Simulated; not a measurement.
# Yb2Pb2, PBE: a self-consistent calculation at fixed positions

Program: an electronic-structure code (development build), plane waves with its own PAW datasets. The cell is a known structure type with other elements put in, at an estimated volume. It was generated, and needn't be a real material.

## Input

Lengths are in Å, energies in eV and positions fractional. Keys for the starting density, mixing and convergence are left out.

```yaml
crystal:
  lattice:
    - [4.33110984, 4.33110984, 0.0]
    - [0.0, 4.33110984, 5.37839038]
    - [4.33110984, 0.0, 5.37839038]
  atoms:
    - { symbol: Yb, position: [0.25, 0.25, 0.25] }
    - { symbol: Yb, position: [0.75, 0.75, 0.75] }
    - { symbol: Pb, position: [0.0, 0.0, 0.0] }
    - { symbol: Pb, position: [0.5, 0.5, 0.5] }
kpoints:
  mp_grid: { grid: [4, 4, 4], shift: [0.0, 0.0, 0.0] }
magnetization:
  spin_polarized: true
scf:
  occupations: { method: fermi_dirac, width: 0.0277 }
hamiltonian:
  pseudopotentials: { kind: paw }
  xc: pbe
basis:
  ecutwfc: 420
```

## Result

- Free energy: -51402.1607 eV per cell, -12850.5402 eV per atom (its zero depends on the PAW datasets)
- Energy extrapolated to zero smearing: -51402.1570 eV per cell
- Valence electrons: 76
- k-points at the start of the run: 36 (the crystal's symmetry wasn't imposed)
- Spin: collinear, with every site's spin moment under 0.01 μB

Electrons near each atom are the smooth valence density's integral over a sphere (radii in Å: Yb 1.40, Pb 1.40). The spheres may overlap, only waves up to 11 Å⁻¹ are summed, and the values aren't ionic charges.

| Atom | Electrons |
|---|---|
| Yb 1 | 21.86 |
| Yb 2 | 21.86 |
| Pb 3 | 11.87 |
| Pb 4 | 11.87 |

Long-wave Fourier components of the smooth valence density, as its integral over the cell times exp(-iG·r), in electrons:

| h k l | d, Å | Re | Im |
|---|---|---|---|
| 0 1 1 | 5.378 | -18.9 | 0.00 |
| 1 0 1 | 4.331 | -18.6 | 0.00 |
| 1 1 0 | 4.331 | -18.6 | 0.00 |
| 1 0 -1 | 3.373 | 51.5 | 0.00 |
| 1 1 2 | 3.373 | 51.5 | 0.00 |
| 1 2 1 | 3.373 | 51.5 | 0.00 |
| 1 -1 0 | 3.373 | 51.5 | 0.00 |
| 0 1 -1 | 3.063 | 48.6 | 0.00 |
| 2 1 1 | 3.063 | 48.6 | 0.00 |
| 0 2 2 | 2.689 | 43.9 | 0.00 |
| 0 0 2 | 2.661 | -17.8 | 0.00 |
| 0 2 0 | 2.661 | -17.8 | 0.00 |
| 2 0 0 | 2.661 | -17.8 | 0.00 |
| 2 2 2 | 2.661 | -17.8 | 0.00 |

This state isn't known to be the ground state.
